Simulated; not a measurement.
# Cu2Yb2Ge2, r2SCAN +U: a self-consistent calculation at fixed positions

Program: an electronic-structure code (development build), plane waves with its own PAW datasets. The cell is strained, with displaced atoms. It was generated, and needn't be a real material.

## Input

Lengths are in Å, energies in eV and positions fractional. Keys for the starting density, mixing and convergence are left out.

```yaml
crystal:
  lattice:
    - [2.141333, 3.606733, -0.01895]
    - [-1.982923, 3.515275, -0.011448]
    - [-0.012532, -0.029318, 7.043831]
  atoms:
    - { symbol: Cu, position: [0.31055, 0.351183, 0.70735], spin: 1.0 }
    - { symbol: Cu, position: [0.683912, 0.617598, 0.206382], spin: -1.0 }
    - { symbol: Yb, position: [0.98728, 0.024167, 0.98997], spin: 1.0 }
    - { symbol: Yb, position: [0.035815, 0.992319, 0.506836], spin: -1.0 }
    - { symbol: Ge, position: [0.335175, 0.349194, 0.266025] }
    - { symbol: Ge, position: [0.644043, 0.681185, 0.791521] }
kpoints:
  mp_grid: { grid: [5, 5, 3], shift: [0.5, 0.0, 0.0] }
magnetization:
  spin_polarized: true
scf:
  occupations: { method: fermi_dirac, width: 0.02 }
hamiltonian:
  pseudopotentials: { kind: paw }
  xc: r2scan
  hubbard:
    projectors: all-electron-ortho-atomic
    sites:
      - { species: Cu, l: d, u_eff: 4.34 }
      - { species: Yb, l: f, u_eff: 4.92 }
basis:
  ecutwfc: 500
```

## Result

- Free energy: -49480.2339 eV per cell, -8246.7056 eV per atom (its zero depends on the PAW datasets)
- Energy extrapolated to zero smearing: -49480.2309 eV per cell
- Valence electrons: 114
- k-points at the start of the run: 38
- Spin: collinear
- Total spin moment of the cell: about 0.9 μB

Electrons near each atom are the smooth valence density's integral over a sphere (radii in Å: Cu 1.40, Yb 1.40, Ge 1.40). The spheres may overlap, only waves up to 11 Å⁻¹ are summed, and the values aren't ionic charges. The spin moments are the program's own, from other spheres that don't overlap.

| Atom | Electrons | Spin moment, μB |
|---|---|---|
| Cu 1 | 18.88 | 0.00 |
| Cu 2 | 18.97 | 0.00 |
| Yb 3 | 22.06 | 0.94 |
| Yb 4 | 22.25 | 0.00 |
| Ge 5 | 13.28 | 0.00 |
| Ge 6 | 13.35 | 0.00 |

Long-wave Fourier components of the smooth valence density, as the integral over the cell of the density times exp(-iG·r), in electrons:

| h k l | d, Å | Re | Im |
|---|---|---|---|
| 0 0 1 | 7.044 | 2.03 | 1.99 |
| 1 0 0 | 3.637 | 11.4 | -3.66 |
| 1 1 0 | 3.558 | 13.2 | -5.75 |
| 0 0 2 | 3.522 | -10.8 | -7.99 |
| 0 1 0 | 3.500 | 4.02 | -2.86 |
| 1 0 -1 | 3.241 | -11.7 | 14.3 |
| 1 0 1 | 3.222 | 9.35 | 17.0 |
| 1 1 -1 | 3.187 | 7.94 | -7.05 |
| 1 1 1 | 3.165 | -8.01 | -10.4 |
| 0 1 -1 | 3.136 | -6.15 | 0.15 |
| 0 1 1 | 3.132 | 2.93 | 11.4 |
| 1 0 -2 | 2.539 | 49.0 | -2.85 |
| 1 0 2 | 2.521 | 44.1 | 1.85 |
| 1 1 -2 | 2.514 | 43.7 | -7.28 |

This state isn't known to be the ground state.
